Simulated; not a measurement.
# C3O2NH7, r2SCAN: a self-consistent calculation at fixed positions

Program: an electronic-structure code (development build), plane waves with its own PAW datasets. The system is an isolated atom, molecule or cluster in a periodic box.

## Input

Lengths are in Å, energies in eV and positions fractional. Keys for the starting density, mixing and convergence are left out.

```yaml
crystal:
  lattice:
    - [16.337134, 0.0, 0.0]
    - [0.0, 15.6437, 0.0]
    - [0.0, 0.0, 14.274934]
  atoms:
    - { symbol: C, position: [0.55414978, 0.580425603, 0.520775547] }
    - { symbol: O, position: [0.468264695, 0.622663697, 0.518146424] }
    - { symbol: C, position: [0.417025611, 0.553343855, 0.488827616] }
    - { symbol: O, position: [0.455089785, 0.474103203, 0.49371561] }
    - { symbol: C, position: [0.535683986, 0.486542019, 0.50376343] }
    - { symbol: "N", position: [0.571071567, 0.436624119, 0.586326953] }
    - { symbol: H, position: [0.584752331, 0.60921474, 0.470555166] }
    - { symbol: H, position: [0.579575031, 0.593188472, 0.586482416] }
    - { symbol: H, position: [0.404178416, 0.565960513, 0.413517584] }
    - { symbol: H, position: [0.361320178, 0.559144309, 0.525636699] }
    - { symbol: H, position: [0.568334768, 0.46767759, 0.438643219] }
    - { symbol: H, position: [0.550820415, 0.377336303, 0.573828369] }
    - { symbol: H, position: [0.638679822, 0.436077831, 0.574683004] }
kpoints:
  mp_grid: { grid: [1, 1, 1], shift: [0.0, 0.0, 0.0] }
magnetization:
  spin_polarized: false
scf:
  occupations: { method: fixed }
  lower_state_search: "off"
hamiltonian:
  pseudopotentials: { kind: paw }
  xc: r2scan
basis:
  ecutwfc: 500
```

## Result

- Free energy: -2386.2472 eV per cell, -183.5575 eV per atom (its zero depends on the PAW datasets)
- Valence electrons: 36
- k-points at the start of the run: 1
- Spin: not polarised

Electrons near each atom are the smooth valence density's integral over a sphere (radii in Å: C 1.06, O 0.95, N 1.02, H 0.66). The spheres may overlap, only waves up to 11 Å⁻¹ are summed, and the values aren't ionic charges.

| Atom | Electrons |
|---|---|
| C 1 | 4.74 |
| O 2 | 5.86 |
| C 3 | 5.01 |
| O 4 | 6.12 |
| C 5 | 5.03 |
| N 6 | 5.33 |
| H 7 | 1.04 |
| H 8 | 0.94 |
| H 9 | 0.89 |
| H 10 | 0.94 |
| H 11 | 0.89 |
| H 12 | 1.00 |
| H 13 | 0.81 |

Long-wave Fourier components of the smooth valence density, as its integral over the cell times exp(-iG·r), in electrons:

| h k l | d, Å | Re | Im |
|---|---|---|---|
| 1 0 0 | 16.337 | -32.6 | 0.54 |
| 0 1 0 | 15.644 | -31.6 | 4.80 |
| 0 0 1 | 14.275 | -33.8 | 3.88 |
| 1 1 0 | 11.299 | 30.5 | -4.92 |
| 1 -1 0 | 11.299 | 26.6 | 4.01 |
| 1 0 1 | 10.749 | 28.7 | -3.54 |
| 1 0 -1 | 10.749 | 32.6 | 3.36 |
| 0 1 1 | 10.545 | 30.4 | -8.17 |
| 0 1 -1 | 10.545 | 29.0 | -1.69 |
| 1 1 1 | 8.860 | -27.4 | 7.93 |
| 1 1 -1 | 8.860 | -29.8 | 1.31 |
| 1 -1 1 | 8.860 | -22.9 | -2.11 |
| 1 -1 -1 | 8.860 | -27.5 | -6.93 |
| 2 0 0 | 8.169 | 23.7 | -0.96 |

This state isn't known to be the ground state.
